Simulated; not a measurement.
# CuO6TeBa2, LDA +U: a self-consistent calculation at fixed positions

Program: an electronic-structure code (development build), plane waves with its own PAW datasets. The cell is disordered. It was generated, and needn't be a real material.

## Input

Lengths are in Å, energies in eV and positions fractional. Keys for the starting density, mixing and convergence are left out.

```yaml
crystal:
  lattice:
    - [4.633226, -0.289427, -0.787537]
    - [-0.365998, 6.834214, 0.230751]
    - [-0.090949, -0.174077, 4.707092]
  atoms:
    - { symbol: Cu, position: [0.567526, 0.879056, 0.915874] }
    - { symbol: O, position: [0.98712, 0.491061, 0.082239] }
    - { symbol: O, position: [0.4505, 0.250046, 0.134412] }
    - { symbol: O, position: [0.442722, 0.955414, 0.3783] }
    - { symbol: O, position: [0.664877, 0.58584, 0.979221] }
    - { symbol: Te, position: [0.659042, 0.30019, 0.780145] }
    - { symbol: O, position: [0.234733, 0.363624, 0.821024] }
    - { symbol: O, position: [0.264274, 0.681043, 0.136319] }
    - { symbol: Ba, position: [0.989683, 0.15336, 0.348305] }
    - { symbol: Ba, position: [0.998734, 0.666475, 0.584306] }
kpoints:
  mp_grid: { grid: [4, 3, 4], shift: [0.5, 0.5, 0.5] }
magnetization:
  spin_polarized: false
scf:
  occupations: { method: fermi_dirac, width: 0.0706 }
  lower_state_search: "off"
hamiltonian:
  pseudopotentials: { kind: paw }
  xc: lda
  hubbard:
    projectors: all-electron-ortho-atomic
    sites: [{ species: Cu, l: d, u_eff: 4.17 }]
basis:
  ecutwfc: 420
```

## Result

- Free energy: -28261.2894 eV per cell, -2826.1289 eV per atom (its zero depends on the PAW datasets)
- Energy extrapolated to zero smearing: -28261.2452 eV per cell
- Valence electrons: 91
- k-points at the start of the run: 24
- Spin: not polarised

Electrons near each atom are the smooth valence density's integral over a sphere (radii in Å: Cu 1.40, O 0.95, Te 1.40, Ba 1.40). The spheres may overlap, only waves up to 11 Å⁻¹ are summed, and the values aren't ionic charges.

| Atom | Electrons |
|---|---|
| Cu 1 | 18.33 |
| O 2 | 5.53 |
| O 3 | 5.50 |
| O 4 | 5.38 |
| O 5 | 5.50 |
| Te 6 | 14.30 |
| O 7 | 5.53 |
| O 8 | 5.39 |
| Ba 9 | 7.52 |
| Ba 10 | 7.47 |

Eigenvalues of the Hubbard occupation matrices (for one spin):

- Cu 1 3d: 0.97 0.98 0.99 0.99 0.99

Long-wave Fourier components of the smooth valence density, as its integral over the cell times exp(-iG·r), in electrons:

| h k l | d, Å | Re | Im |
|---|---|---|---|
| 0 1 0 | 6.797 | -1.92 | -1.35 |
| 0 0 1 | 4.630 | 23.1 | 9.77 |
| 1 0 0 | 4.594 | -17.4 | 8.54 |
| 1 -1 0 | 4.042 | -18.4 | 4.58 |
| 0 1 -1 | 3.871 | -7.69 | 9.53 |
| 0 1 1 | 3.783 | -1.90 | 1.57 |
| 1 0 -1 | 3.613 | -4.31 | 15.9 |
| 1 1 0 | 3.607 | -13.5 | -1.47 |
| 0 2 0 | 3.398 | -8.68 | 13.6 |
| 1 -1 -1 | 3.297 | -2.78 | 10.8 |
| 1 1 -1 | 3.093 | -7.54 | -1.09 |
| 1 0 1 | 2.995 | -28.0 | -2.29 |
| 1 -2 0 | 2.907 | 9.47 | 20.4 |
| 1 -1 1 | 2.843 | -3.15 | 8.64 |

This state isn't known to be the ground state.
